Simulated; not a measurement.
# FAu2S4Sb, PBE0: a self-consistent calculation at fixed positions

Program: an electronic-structure code (development build), plane waves with its own PAW datasets. The cell is a known structure type with other elements put in, at an estimated volume. It was generated, and needn't be a real material.

## Input

Lengths are in Å, energies in eV and positions fractional. Keys for the starting density, mixing and convergence are left out.

```yaml
crystal:
  lattice:
    - [-3.279078, 3.279078, 4.018132]
    - [3.279078, -3.279078, 4.018132]
    - [3.279078, 3.279078, -4.018132]
  atoms:
    - { symbol: F, position: [0.0, 0.0, 0.0] }
    - { symbol: Au, position: [0.75, 0.25, 0.5] }
    - { symbol: Au, position: [0.25, 0.75, 0.5] }
    - { symbol: S, position: [0.857, 0.459, 0.0] }
    - { symbol: S, position: [0.541, 0.541, 0.398] }
    - { symbol: S, position: [0.459, 0.857, 0.0] }
    - { symbol: S, position: [0.143, 0.143, 0.602] }
    - { symbol: Sb, position: [0.5, 0.5, 0.0] }
kpoints:
  mp_grid: { grid: [2, 2, 3], shift: [0, 0, 0] }
magnetization:
  spin_polarized: false
scf:
  occupations: { method: fermi_dirac, width: 0.021 }
hamiltonian:
  pseudopotentials: { kind: paw }
  xc: pbe0
basis:
  ecutwfc: 420
```

## Result

The hybrid ran on the mesh above. Its free energy and density were then corrected to a 4×4×4 mesh, by adding the change that a PBE run showed between the two meshes.

- Free energy: -37200.9062 eV per cell, -4650.1133 eV per atom (its zero depends on the PAW datasets)
- Valence electrons: 84
- k-points at the start of the run: 6
- Spin: not polarised

Electrons near each atom are the smooth valence density's integral over a sphere (radii in Å: F 0.96, Au 1.40, S 1.32, Sb 1.40). The spheres may overlap, only waves up to 11 Å⁻¹ are summed, and the values aren't ionic charges.

| Atom | Electrons |
|---|---|
| F 1 | 6.61 |
| Au 2 | 17.79 |
| Au 3 | 17.79 |
| S 4 | 5.43 |
| S 5 | 5.43 |
| S 6 | 5.43 |
| S 7 | 5.42 |
| Sb 8 | 13.65 |

Long-wave Fourier components of the smooth valence density, as its integral over the cell times exp(-iG·r), in electrons:

| h k l | d, Å | Re | Im |
|---|---|---|---|
| 0 1 0 | 5.081 | -8.14 | 0.01 |
| 0 1 -1 | 5.081 | -8.13 | 0.00 |
| 1 0 0 | 5.081 | -8.14 | 0.01 |
| 1 0 -1 | 5.081 | -8.13 | 0.00 |
| 0 0 1 | 4.637 | -10.6 | -0.01 |
| 1 -1 0 | 4.637 | -10.6 | 0.00 |
| 1 1 -1 | 4.018 | -17.3 | 0.00 |
| 1 -1 1 | 3.279 | 30.9 | -0.01 |
| 1 -1 -1 | 3.279 | 30.9 | 0.01 |
| 0 2 -1 | 3.037 | 37.6 | 8.74 |
| 1 1 0 | 3.037 | 37.6 | -8.74 |
| 1 1 -2 | 3.037 | 37.6 | -8.75 |
| 2 0 -1 | 3.037 | 37.6 | 8.74 |
| 0 1 1 | 2.755 | -1.73 | 4.38 |

This state isn't known to be the ground state.
